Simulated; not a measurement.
# As3NP, PBE: a self-consistent calculation at fixed positions

Program: an electronic-structure code (development build), plane waves with its own PAW datasets. The cell is a known structure type with other elements put in, then strained and with its atoms displaced. It was generated, and needn't be a real material.

## Input

Lengths are in Å, energies in eV and positions fractional. Keys for the starting density, mixing and convergence are left out.

```yaml
crystal:
  lattice:
    - [4.239467, 0.038975, -0.021565]
    - [0.038975, 4.321948, -0.07685]
    - [-0.021565, -0.07685, 4.45466]
  atoms:
    - { symbol: As, position: [0.951412, 0.513649, 0.549962] }
    - { symbol: As, position: [0.492519, 0.006545, 0.5471] }
    - { symbol: As, position: [0.45491, 0.500716, 0.97224] }
    - { symbol: "N", position: [0.544788, 0.548303, 0.490642] }
    - { symbol: P, position: [0.006442, 0.055109, 0.002155] }
kpoints:
  mp_grid: { grid: [4, 4, 4], shift: [0.0, 0.0, 0.5] }
magnetization:
  spin_polarized: false
scf:
  occupations: { method: fermi_dirac }
  lower_state_search: "off"
hamiltonian:
  pseudopotentials: { kind: paw }
  xc: pbe
basis:
  ecutwfc: 420
```

## Result

- Free energy: -15703.1785 eV per cell, -3140.6357 eV per atom (its zero depends on the PAW datasets)
- Energy extrapolated to zero smearing: -15703.1426 eV per cell
- Valence electrons: 55
- k-points at the start of the run: 32
- Spin: not polarised

Electrons near each atom are the smooth valence density's integral over a sphere (radii in Å: As 1.40, N 1.02, P 1.39). The spheres may overlap, only waves up to 11 Å⁻¹ are summed, and the values aren't ionic charges.

| Atom | Electrons |
|---|---|
| As 1 | 14.44 |
| As 2 | 13.99 |
| As 3 | 13.87 |
| N 4 | 5.05 |
| P 5 | 4.06 |

Long-wave Fourier components of the smooth valence density, as its integral over the cell times exp(-iG·r), in electrons:

| h k l | d, Å | Re | Im |
|---|---|---|---|
| 0 0 1 | 4.452 | -12.3 | 9.10 |
| 0 1 0 | 4.319 | -13.1 | 0.78 |
| 1 0 0 | 4.239 | -12.9 | 0.67 |
| 0 1 -1 | 3.156 | -5.04 | -0.26 |
| 1 0 -1 | 3.085 | -3.82 | -4.74 |
| 1 0 1 | 3.056 | -4.34 | -7.62 |
| 1 1 0 | 3.053 | -5.79 | -1.98 |
| 0 1 1 | 3.048 | -5.22 | -3.69 |
| 1 -1 0 | 2.999 | -4.67 | -1.26 |
| 1 1 -1 | 2.556 | 23.6 | 9.38 |
| 1 -1 1 | 2.508 | 23.2 | 2.79 |
| 1 1 1 | 2.482 | 23.2 | 1.48 |
| 1 -1 -1 | 2.467 | 21.2 | 10.2 |
| 0 0 2 | 2.226 | 23.5 | -6.01 |

This state isn't known to be the ground state.
